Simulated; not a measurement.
# BaTiO3Rh3BGd, PBE: a self-consistent calculation at fixed positions

Program: an electronic-structure code (development build), plane waves with its own PAW datasets. The cell is a stack of two films. It was generated, and needn't be a real material.

## Input

Lengths are in Å, energies in eV and positions fractional. Keys for the starting density, mixing and convergence are left out.

```yaml
crystal:
  lattice:
    - [4.118721, 0.010959, 0.009768]
    - [0.011008, 4.102335, 0.001356]
    - [0.022136, 0.00306, 9.270607]
  atoms:
    - { symbol: Ba, position: [0.327868, 0.237188, 0.096708] }
    - { symbol: Ti, position: [0.800562, 0.765051, 0.311544] }
    - { symbol: O, position: [0.319718, 0.681879, 0.320651] }
    - { symbol: O, position: [0.823328, 0.201861, 0.32319] }
    - { symbol: O, position: [0.834251, 0.713958, 0.101425] }
    - { symbol: Rh, position: [0.422382, 0.312902, 0.809547] }
    - { symbol: Rh, position: [0.918476, 0.797692, 0.80814] }
    - { symbol: Rh, position: [0.925052, 0.299402, 0.58386] }
    - { symbol: B, position: [0.883816, 0.311384, 0.823047] }
    - { symbol: Gd, position: [0.423163, 0.809253, 0.597942] }
kpoints:
  mp_grid: { grid: [5, 5, 2], shift: [0.5, 0.0, 0.5] }
magnetization:
  spin_polarized: false
scf:
  occupations: { method: fermi_dirac }
  lower_state_search: "off"
hamiltonian:
  pseudopotentials: { kind: paw }
  xc: pbe
basis:
  ecutwfc: 420
```

## Result

- Free energy: -38847.9967 eV per cell, -3884.7997 eV per atom (its zero depends on the PAW datasets)
- Energy extrapolated to zero smearing: -38847.5447 eV per cell
- Valence electrons: 112
- k-points at the start of the run: 25
- Spin: not polarised

Electrons near each atom are the smooth valence density's integral over a sphere (radii in Å: Ba 1.40, Ti 1.40, O 0.95, Rh 1.40, B 1.15, Gd 1.40). The spheres may overlap, only waves up to 11 Å⁻¹ are summed, and the values aren't ionic charges.

| Atom | Electrons |
|---|---|
| Ba 1 | 7.44 |
| Ti 2 | 11.59 |
| O 3 | 5.61 |
| O 4 | 5.65 |
| O 5 | 5.57 |
| Rh 6 | 16.63 |
| Rh 7 | 16.44 |
| Rh 8 | 16.22 |
| B 9 | 3.36 |
| Gd 10 | 16.01 |

Long-wave Fourier components of the smooth valence density, as its integral over the cell times exp(-iG·r), in electrons:

| h k l | d, Å | Re | Im |
|---|---|---|---|
| 0 0 1 | 9.271 | -12.2 | 21.0 |
| 0 0 2 | 4.635 | -20.1 | -0.79 |
| 1 0 0 | 4.119 | 4.28 | 9.46 |
| 0 1 0 | 4.102 | -1.71 | 6.54 |
| 1 0 1 | 3.771 | 5.35 | -5.01 |
| 1 0 -1 | 3.757 | -7.62 | -0.29 |
| 0 1 1 | 3.752 | 6.34 | -3.53 |
| 0 1 -1 | 3.751 | -9.89 | -2.13 |
| 0 0 3 | 3.090 | -4.59 | 8.50 |
| 1 0 2 | 3.086 | -5.77 | -2.79 |
| 0 1 2 | 3.073 | -2.27 | -7.65 |
| 1 0 -2 | 3.072 | 4.63 | -6.82 |
| 0 1 -2 | 3.071 | 2.84 | -5.46 |
| 1 1 0 | 2.914 | -4.82 | 3.67 |

This state isn't known to be the ground state.
